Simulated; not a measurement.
# Ru4Gd2, a composed functional: a self-consistent calculation at fixed positions

Program: an electronic-structure code (development build), plane waves with its own PAW datasets. The cell is a known structure type with other elements put in, at an estimated volume. It was generated, and needn't be a real material.

## Input

Lengths are in Å, energies in eV and positions fractional. Keys for the starting density, mixing and convergence are left out.

```yaml
crystal:
  lattice:
    - [0.0, 3.885282, 3.885282]
    - [3.885282, 0.0, 3.885282]
    - [3.885282, 3.885282, 0.0]
  atoms:
    - { symbol: Ru, position: [0.625, 0.625, 0.625] }
    - { symbol: Ru, position: [0.125, 0.625, 0.625] }
    - { symbol: Ru, position: [0.625, 0.625, 0.125] }
    - { symbol: Ru, position: [0.625, 0.125, 0.625] }
    - { symbol: Gd, position: [0.0, 0.0, 0.0] }
    - { symbol: Gd, position: [0.25, 0.25, 0.25] }
kpoints:
  mp_grid: { grid: [4, 4, 4], shift: [0.0, 0.0, 0.0] }
magnetization:
  spin_polarized: false
scf:
  occupations: { method: methfessel_paxton, width: 0.1689 }
  lower_state_search: "off"
hamiltonian:
  pseudopotentials: { kind: paw }
  xc: { exchange: { slater: 0.39, rpbe: 0.61 }, correlation: pbe }
basis:
  ecutwfc: 420
```

## Result

- Free energy: -41714.0927 eV per cell, -6952.3488 eV per atom (its zero depends on the PAW datasets)
- Energy extrapolated to zero smearing: -41714.0339 eV per cell
- Valence electrons: 100
- k-points at the start of the run: 8
- Spin: not polarised

Electrons near each atom are the smooth valence density's integral over a sphere (radii in Å: Ru 1.40, Gd 1.40). The spheres may overlap, only waves up to 11 Å⁻¹ are summed, and the values aren't ionic charges.

| Atom | Electrons |
|---|---|
| Ru 1 | 15.02 |
| Ru 2 | 15.02 |
| Ru 3 | 15.02 |
| Ru 4 | 15.02 |
| Gd 5 | 15.86 |
| Gd 6 | 15.86 |

Long-wave Fourier components of the smooth valence density, as its integral over the cell times exp(-iG·r), in electrons:

| h k l | d, Å | Re | Im |
|---|---|---|---|
| 0 0 1 | 4.486 | -4.10 | 4.10 |
| 0 1 0 | 4.486 | -4.10 | 4.10 |
| 1 0 0 | 4.486 | -4.10 | 4.10 |
| 1 1 1 | 4.486 | -4.10 | -4.10 |
| 0 1 -1 | 2.747 | 19.2 | 0.00 |
| 1 0 -1 | 2.747 | 19.2 | 0.00 |
| 1 1 2 | 2.747 | 19.2 | 0.00 |
| 1 2 1 | 2.747 | 19.2 | 0.00 |
| 1 -1 0 | 2.747 | 19.2 | 0.00 |
| 2 1 1 | 2.747 | 19.2 | 0.00 |
| 0 1 2 | 2.343 | 18.5 | 18.5 |
| 0 2 1 | 2.343 | 18.5 | 18.5 |
| 1 0 2 | 2.343 | 18.5 | 18.5 |
| 1 1 -1 | 2.343 | 18.5 | -18.5 |

This state isn't known to be the ground state.
